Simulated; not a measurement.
# O6W2, PBE with spin-orbit coupling: a self-consistent calculation at fixed positions

Program: an electronic-structure code (development build), plane waves with its own PAW datasets. The cell is strained, with displaced atoms. It was generated, and needn't be a real material.

## Input

Lengths are in Å, energies in eV and positions fractional. Keys for the starting density, mixing and convergence are left out.

```yaml
crystal:
  lattice:
    - [5.58145304, -0.04344447, 0.07587818]
    - [-0.04344447, 5.579072, -0.08143518]
    - [0.05112699, -0.05487131, 3.78321486]
  atoms:
    - { symbol: O, position: [0.2281843, 0.2712094, 0.50336289] }
    - { symbol: O, position: [0.73120625, 0.74238176, 0.53325054] }
    - { symbol: W, position: [0.24950293, 0.23452242, 0.94515575], spin: 1, spin_axis: [0.01351, -0.0145, 0.9998] }
    - { symbol: W, position: [0.76586765, 0.76624132, 0.04227195], spin: 1, spin_axis: [0.01351, -0.0145, 0.9998] }
    - { symbol: O, position: [0.02769101, 0.01482597, 0.97144157] }
    - { symbol: O, position: [0.49645038, 0.00817053, 0.97000409] }
    - { symbol: O, position: [0.51397184, 0.48664525, 0.97216256] }
    - { symbol: O, position: [0.00106673, 0.4970079, 0.98427033] }
kpoints:
  mp_grid: { grid: [3, 3, 5], shift: [0.5, 0.5, 0.0] }
magnetization:
  noncollinear: true
  spin_orbit: true
scf:
  occupations: { method: fermi_dirac, width: 0.0485 }
hamiltonian:
  pseudopotentials: { kind: paw_fr }
  xc: pbe
basis:
  ecutwfc: 420
```

## Result

- Free energy: -24223.5936 eV per cell, -3027.9492 eV per atom (its zero depends on the PAW datasets)
- Energy extrapolated to zero smearing: -24223.5936 eV per cell
- Valence electrons: 64
- k-points at the start of the run: 45
- Spin: spinor wavefunctions, with every site's spin moment under 0.01 μB

Electrons near each atom are the smooth valence density's integral over a sphere (radii in Å: O 0.95, W 1.40). The spheres may overlap, only waves up to 11 Å⁻¹ are summed, and the values aren't ionic charges.

| Atom | Electrons |
|---|---|
| O 1 | 5.89 |
| O 2 | 5.77 |
| W 3 | 13.95 |
| W 4 | 12.74 |
| O 5 | 5.89 |
| O 6 | 5.72 |
| O 7 | 5.62 |
| O 8 | 5.65 |

Long-wave Fourier components of the smooth valence density, as its integral over the cell times exp(-iG·r), in electrons:

| h k l | d, Å | Re | Im |
|---|---|---|---|
| 1 0 0 | 5.579 | 1.08 | -0.72 |
| 0 1 0 | 5.577 | 1.02 | -1.38 |
| 1 -1 0 | 3.974 | 27.9 | -0.69 |
| 1 1 0 | 3.915 | -27.9 | -1.28 |
| 0 0 1 | 3.781 | 26.5 | 5.07 |
| 0 1 -1 | 3.172 | -1.69 | -1.34 |
| 1 0 1 | 3.170 | 4.41 | -0.99 |
| 1 0 -1 | 3.092 | -3.07 | 0.34 |
| 0 1 1 | 3.088 | 5.91 | -0.44 |
| 1 -1 1 | 2.795 | 4.37 | -1.51 |
| 2 0 0 | 2.790 | -4.43 | -2.94 |
| 0 2 0 | 2.788 | -4.26 | 0.33 |
| 1 1 -1 | 2.722 | -4.69 | 1.46 |
| 1 1 1 | 2.718 | -2.97 | -0.98 |

This state isn't known to be the ground state.
